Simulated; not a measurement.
# I2O8Rb2, PBE: a self-consistent calculation at fixed positions

Program: an electronic-structure code (development build), plane waves with its own PAW datasets. The cell is strained, with displaced atoms. It was generated, and needn't be a real material.

## Input

Lengths are in Å, energies in eV and positions fractional. Keys for the starting density, mixing and convergence are left out.

```yaml
crystal:
  lattice:
    - [-0.023329, 5.832501, -0.019035]
    - [6.056177, -0.023329, -0.105893]
    - [3.133069, 2.925555, -6.601121]
  atoms:
    - { symbol: I, position: [0.872339, 0.628965, 0.746576] }
    - { symbol: I, position: [0.1272, 0.378717, 0.25141] }
    - { symbol: O, position: [0.269781, 0.183132, 0.404234] }
    - { symbol: O, position: [0.674604, 0.325863, 0.907459] }
    - { symbol: O, position: [0.83128, 0.416699, 0.40386] }
    - { symbol: O, position: [0.911101, 0.758028, 0.902943] }
    - { symbol: O, position: [0.740691, 0.826505, 0.592159] }
    - { symbol: O, position: [0.319845, 0.663802, 0.099613] }
    - { symbol: O, position: [0.16592, 0.578305, 0.597412] }
    - { symbol: O, position: [0.084041, 0.235853, 0.099624] }
    - { symbol: Rb, position: [0.376936, 0.117931, 0.753742] }
    - { symbol: Rb, position: [0.622387, 0.871378, 0.249158] }
kpoints:
  mp_grid: { grid: [4, 4, 3], shift: [0.5, 0.5, 0.0] }
magnetization:
  spin_polarized: false
scf:
  occupations: { method: fermi_dirac }
  lower_state_search: "off"
hamiltonian:
  pseudopotentials: { kind: paw }
  xc: pbe
basis:
  ecutwfc: 420
```

## Result

- Free energy: -26088.0359 eV per cell, -2174.0030 eV per atom (its zero depends on the PAW datasets)
- Energy extrapolated to zero smearing: -26088.0359 eV per cell
- Valence electrons: 100
- k-points at the start of the run: 24
- Spin: not polarised

Electrons near each atom are the smooth valence density's integral over a sphere (radii in Å: I 1.40, O 0.95, Rb 1.40). The spheres may overlap, only waves up to 11 Å⁻¹ are summed, and the values aren't ionic charges.

| Atom | Electrons |
|---|---|
| I 1 | 16.77 |
| I 2 | 16.88 |
| O 3 | 5.72 |
| O 4 | 5.68 |
| O 5 | 5.71 |
| O 6 | 5.70 |
| O 7 | 5.76 |
| O 8 | 5.79 |
| O 9 | 5.70 |
| O 10 | 5.66 |
| Rb 11 | 7.46 |
| Rb 12 | 7.46 |

Long-wave Fourier components of the smooth valence density, as the integral over the cell of the density times exp(-iG·r), in electrons:

| h k l | d, Å | Re | Im |
|---|---|---|---|
| 0 0 1 | 6.535 | -0.37 | -0.37 |
| 0 1 1 | 5.568 | -19.0 | 0.74 |
| 0 1 0 | 5.420 | -19.2 | 0.28 |
| 1 0 1 | 5.339 | -20.1 | 0.00 |
| 1 0 0 | 5.313 | 18.4 | 0.15 |
| 1 -1 0 | 4.217 | 0.15 | 0.12 |
| 1 1 1 | 4.183 | 0.34 | -0.45 |
| 0 1 2 | 3.597 | 17.6 | -0.45 |
| 1 -1 -1 | 3.576 | -35.8 | -0.22 |
| 1 1 2 | 3.571 | 35.3 | -0.05 |
| 1 -1 1 | 3.512 | 35.2 | 0.04 |
| 1 0 2 | 3.502 | -16.7 | -0.16 |
| 1 0 -1 | 3.479 | 16.8 | -0.26 |
| 0 1 -1 | 3.478 | 17.2 | -0.95 |

This state isn't known to be the ground state.
